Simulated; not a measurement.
# Te2Tm2, r2SCAN: a self-consistent calculation at fixed positions

Program: an electronic-structure code (development build), plane waves with its own PAW datasets. The cell is strained, with displaced atoms. It was generated, and needn't be a real material.

## Input

Lengths are in Å, energies in eV and positions fractional. Keys for the starting density, mixing and convergence are left out.

```yaml
crystal:
  lattice:
    - [-3.121082, 0.080111, 3.288506]
    - [3.205643, 0.084737, 3.373067]
    - [0.004626, 6.640905, 0.164848]
  atoms:
    - { symbol: Te, position: [0.037567, 0.007322, 0.512829] }
    - { symbol: Te, position: [0.454759, 0.451119, 0.030121] }
    - { symbol: Tm, position: [0.988317, 0.031009, 0.060872] }
    - { symbol: Tm, position: [0.521869, 0.474319, 0.481299] }
kpoints:
  mp_grid: { grid: [4, 4, 3], shift: [0.5, 0.5, 0.0] }
magnetization:
  spin_polarized: false
scf:
  occupations: { method: fermi_dirac }
  lower_state_search: standard
hamiltonian:
  pseudopotentials: { kind: paw }
  xc: r2scan
basis:
  ecutwfc: 500
```

## Result

- Free energy: -39840.2757 eV per cell, -9960.0689 eV per atom (its zero depends on the PAW datasets)
- Energy extrapolated to zero smearing: -39839.9713 eV per cell
- Valence electrons: 78
- k-points at the start of the run: 24
- Spin: not polarised

Electrons near each atom are the smooth valence density's integral over a sphere (radii in Å: Te 1.40, Tm 1.40). The spheres may overlap, only waves up to 11 Å⁻¹ are summed, and the values aren't ionic charges.

| Atom | Electrons |
|---|---|
| Te 1 | 14.26 |
| Te 2 | 14.26 |
| Tm 3 | 20.85 |
| Tm 4 | 20.81 |

Long-wave Fourier components of the smooth valence density, as the integral over the cell of the density times exp(-iG·r), in electrons:

| h k l | d, Å | Re | Im |
|---|---|---|---|
| 0 0 1 | 6.635 | -1.57 | -11.8 |
| 0 1 0 | 4.645 | 0.47 | -11.2 |
| 1 0 0 | 4.526 | 0.28 | -2.46 |
| 0 1 1 | 3.869 | 9.35 | -4.75 |
| 1 0 1 | 3.798 | 12.6 | -3.30 |
| 0 1 -1 | 3.744 | 13.9 | -1.69 |
| 1 0 -1 | 3.682 | 11.8 | -0.05 |
| 1 1 0 | 3.327 | 51.7 | 1.24 |
| 0 0 2 | 3.317 | 47.9 | -13.1 |
| 1 -1 0 | 3.163 | 50.8 | -2.56 |
| 1 1 1 | 3.035 | -1.98 | -2.96 |
| 1 1 -1 | 2.917 | -2.96 | 13.9 |
| 1 -1 -1 | 2.855 | -1.89 | 18.1 |
| 1 -1 1 | 2.854 | 0.27 | 1.44 |

This state isn't known to be the ground state. Spin polarisation was switched off, and a magnetic state may lie much lower.
